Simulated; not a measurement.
# Ga2Sc3S8I, PBE: a self-consistent calculation at fixed positions

Program: an electronic-structure code (development build), plane waves with its own PAW datasets. The cell is a known structure type with other elements put in, then strained and with its atoms displaced. It was generated, and needn't be a real material.

## Input

Lengths are in Å, energies in eV and positions fractional. Keys for the starting density, mixing and convergence are left out.

```yaml
crystal:
  lattice:
    - [4.138156, 6.891621, -0.100875]
    - [-3.873009, 6.738539, 0.021487]
    - [-0.098006, -0.036711, 6.183683]
  atoms:
    - { symbol: Ga, position: [0.644044, 0.667871, 0.417975] }
    - { symbol: Ga, position: [0.332719, 0.335404, 0.582623] }
    - { symbol: Sc, position: [0.515845, 0.484048, 0.99782] }
    - { symbol: Sc, position: [0.993951, 0.490015, 0.006209] }
    - { symbol: Sc, position: [0.505285, 0.988462, 0.999841] }
    - { symbol: S, position: [0.678167, 0.645676, 0.762909] }
    - { symbol: S, position: [0.341127, 0.337008, 0.234955] }
    - { symbol: S, position: [0.347496, 0.818512, 0.237378] }
    - { symbol: S, position: [0.83134, 0.354669, 0.236992] }
    - { symbol: S, position: [0.798929, 0.828685, 0.238264] }
    - { symbol: S, position: [0.173481, 0.181024, 0.773122] }
    - { symbol: S, position: [0.16788, 0.634621, 0.758289] }
    - { symbol: S, position: [0.639133, 0.172116, 0.793996] }
    - { symbol: I, position: [0.996209, 0.99349, 0.498081] }
kpoints:
  mp_grid: { grid: [3, 3, 3], shift: [0.0, 0.0, 0.5] }
magnetization:
  spin_polarized: false
scf:
  occupations: { method: fermi_dirac }
  lower_state_search: "off"
hamiltonian:
  pseudopotentials: { kind: paw }
  xc: pbe
basis:
  ecutwfc: 420
```

## Result

- Free energy: -28717.5109 eV per cell, -2051.2508 eV per atom (its zero depends on the PAW datasets)
- Energy extrapolated to zero smearing: -28717.4107 eV per cell
- Valence electrons: 124
- k-points at the start of the run: 14
- Spin: not polarised

Electrons near each atom are the smooth valence density's integral over a sphere (radii in Å: Ga 1.40, Sc 1.40, S 1.32, I 1.40). The spheres may overlap, only waves up to 11 Å⁻¹ are summed, and the values aren't ionic charges.

| Atom | Electrons |
|---|---|
| Ga 1 | 12.24 |
| Ga 2 | 12.19 |
| Sc 3 | 9.45 |
| Sc 4 | 9.46 |
| Sc 5 | 9.48 |
| S 6 | 5.48 |
| S 7 | 5.43 |
| S 8 | 5.29 |
| S 9 | 5.33 |
| S 10 | 5.31 |
| S 11 | 5.28 |
| S 12 | 5.28 |
| S 13 | 5.35 |
| I 14 | 14.93 |

Long-wave Fourier components of the smooth valence density, as its integral over the cell times exp(-iG·r), in electrons:

| h k l | d, Å | Re | Im |
|---|---|---|---|
| 1 0 0 | 7.019 | -9.92 | 1.42 |
| 1 1 0 | 6.811 | -7.76 | -0.87 |
| 0 1 0 | 6.788 | -9.40 | -0.67 |
| 0 0 1 | 6.181 | -2.71 | -0.58 |
| 1 0 -1 | 4.716 | -22.0 | 1.27 |
| 0 1 1 | 4.618 | -0.85 | -3.38 |
| 1 1 -1 | 4.602 | -2.32 | -0.11 |
| 1 0 1 | 4.566 | -1.71 | 3.33 |
| 1 1 1 | 4.553 | -24.3 | -1.89 |
| 0 1 -1 | 4.524 | -22.4 | -1.82 |
| 2 1 0 | 4.016 | 25.4 | 1.44 |
| 1 -1 0 | 4.002 | 25.0 | 1.15 |
| 1 2 0 | 3.886 | 25.3 | 2.42 |
| 2 0 0 | 3.510 | 11.7 | -2.41 |

This state isn't known to be the ground state.
